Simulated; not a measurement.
# O4Sn2, a composed functional: a self-consistent calculation at fixed positions

Program: an electronic-structure code (development build), plane waves with its own PAW datasets. The cell is a known structure type with other elements put in, at an estimated volume. It was generated, and needn't be a real material.

## Input

Lengths are in Å, energies in eV and positions fractional. Keys for the starting density, mixing and convergence are left out.

```yaml
crystal:
  lattice:
    - [4.672006, 0.0, 0.0]
    - [0.0, 4.672006, 0.0]
    - [0.0, 0.0, 3.051969]
  atoms:
    - { symbol: O, position: [0.3059, 0.3059, 0.0] }
    - { symbol: O, position: [0.1941, 0.8059, 0.5] }
    - { symbol: O, position: [0.6941, 0.6941, 0.0] }
    - { symbol: O, position: [0.8059, 0.1941, 0.5] }
    - { symbol: Sn, position: [0.0, 0.0, 0.0] }
    - { symbol: Sn, position: [0.5, 0.5, 0.5] }
kpoints:
  mp_grid: { grid: [4, 4, 6], shift: [0.5, 0.5, 0.5] }
magnetization:
  spin_polarized: false
scf:
  occupations: { method: gaussian, width: 0.0327 }
  lower_state_search: "off"
hamiltonian:
  pseudopotentials: { kind: paw }
  xc: { exchange: r2scan, correlation: pbesol }
basis:
  ecutwfc: 500
```

## Result

- Free energy: -14376.4550 eV per cell, -2396.0758 eV per atom (its zero depends on the PAW datasets)
- Energy extrapolated to zero smearing: -14376.4550 eV per cell
- Valence electrons: 52
- k-points at the start of the run: 9
- Spin: not polarised

Electrons near each atom are the smooth valence density's integral over a sphere (radii in Å: O 0.95, Sn 1.40). The spheres may overlap, only waves up to 11 Å⁻¹ are summed, and the values aren't ionic charges.

| Atom | Electrons |
|---|---|
| O 1 | 5.92 |
| O 2 | 5.92 |
| O 3 | 5.92 |
| O 4 | 5.92 |
| Sn 5 | 13.04 |
| Sn 6 | 13.04 |

Long-wave Fourier components of the smooth valence density, as its integral over the cell times exp(-iG·r), in electrons:

| h k l | d, Å | Re | Im |
|---|---|---|---|
| 1 1 0 | 3.304 | 19.5 | 0.00 |
| 1 -1 0 | 3.304 | 19.5 | 0.00 |
| 0 1 1 | 2.555 | 8.41 | 0.00 |
| 0 1 -1 | 2.555 | 8.41 | 0.00 |
| 1 0 1 | 2.555 | 8.41 | 0.00 |
| 1 0 -1 | 2.555 | 8.41 | 0.00 |
| 0 2 0 | 2.336 | 1.60 | 0.00 |
| 2 0 0 | 2.336 | 1.60 | 0.00 |
| 1 1 1 | 2.242 | -12.6 | 0.00 |
| 1 1 -1 | 2.242 | -12.6 | 0.00 |
| 1 -1 1 | 2.242 | 12.6 | 0.00 |
| 1 -1 -1 | 2.242 | 12.6 | 0.00 |
| 1 2 0 | 2.089 | 7.99 | 0.00 |
| 1 -2 0 | 2.089 | -7.99 | 0.00 |

This state isn't known to be the ground state.
